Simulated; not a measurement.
# Ba2MnClO2, a composed functional: a self-consistent calculation at fixed positions

Program: an electronic-structure code (development build), plane waves with its own PAW datasets. The cell is a known structure type with other elements put in, at an estimated volume. It was generated, and needn't be a real material.

## Input

Lengths are in Å, energies in eV and positions fractional. Keys for the starting density, mixing and convergence are left out.

```yaml
crystal:
  lattice:
    - [2.1132723, 3.66029241, 0.0]
    - [-2.1132723, 3.66029241, 0.0]
    - [0.0, -2.44019527, 9.43967656]
  atoms:
    - { symbol: Ba, position: [0.255, 0.255, 0.765] }
    - { symbol: Ba, position: [0.745, 0.745, 0.235] }
    - { symbol: Mn, position: [0.5, 0.5, 0.5] }
    - { symbol: Cl, position: [0.0, 0.0, 0.0] }
    - { symbol: O, position: [0.437, 0.437, 0.311] }
    - { symbol: O, position: [0.563, 0.563, 0.689] }
kpoints:
  mp_grid: { grid: [5, 5, 2], shift: [0.0, 0.0, 0.5] }
magnetization:
  spin_polarized: false
scf:
  occupations: { method: fermi_dirac }
  lower_state_search: "off"
hamiltonian:
  pseudopotentials: { kind: paw }
  xc: { exchange: { slater: 0.34, pbe: 0.66 }, correlation: pbe }
basis:
  ecutwfc: 420
```

## Result

- Free energy: -17798.3460 eV per cell, -2966.3910 eV per atom (its zero depends on the PAW datasets)
- Energy extrapolated to zero smearing: -17798.1707 eV per cell
- Valence electrons: 54
- k-points at the start of the run: 15
- Spin: not polarised

Electrons near each atom are the smooth valence density's integral over a sphere (radii in Å: Ba 1.40, Mn 1.40, Cl 1.28, O 0.95). The spheres may overlap, only waves up to 11 Å⁻¹ are summed, and the values aren't ionic charges.

| Atom | Electrons |
|---|---|
| Ba 1 | 7.41 |
| Ba 2 | 7.41 |
| Mn 3 | 15.10 |
| Cl 4 | 6.21 |
| O 5 | 5.67 |
| O 6 | 5.67 |

Long-wave Fourier components of the smooth valence density, as its integral over the cell times exp(-iG·r), in electrons:

| h k l | d, Å | Re | Im |
|---|---|---|---|
| 0 0 1 | 9.440 | -10.7 | 0.00 |
| 0 0 2 | 4.720 | -1.77 | 0.00 |
| 0 1 0 | 3.630 | -16.5 | 0.00 |
| 1 0 0 | 3.630 | -16.5 | 0.00 |
| 1 1 -1 | 3.630 | -16.5 | 0.00 |
| 0 1 -1 | 3.544 | 13.5 | 0.00 |
| 1 0 -1 | 3.544 | 13.5 | 0.00 |
| 1 1 0 | 3.544 | 13.5 | 0.00 |
| 0 1 1 | 3.251 | 22.4 | 0.00 |
| 1 1 -2 | 3.251 | 22.4 | 0.00 |
| 1 0 1 | 3.251 | 22.4 | 0.00 |
| 0 0 3 | 3.147 | -0.76 | 0.00 |
| 0 1 -2 | 3.074 | -4.22 | 0.00 |
| 1 0 -2 | 3.074 | -4.22 | 0.00 |

This state isn't known to be the ground state.
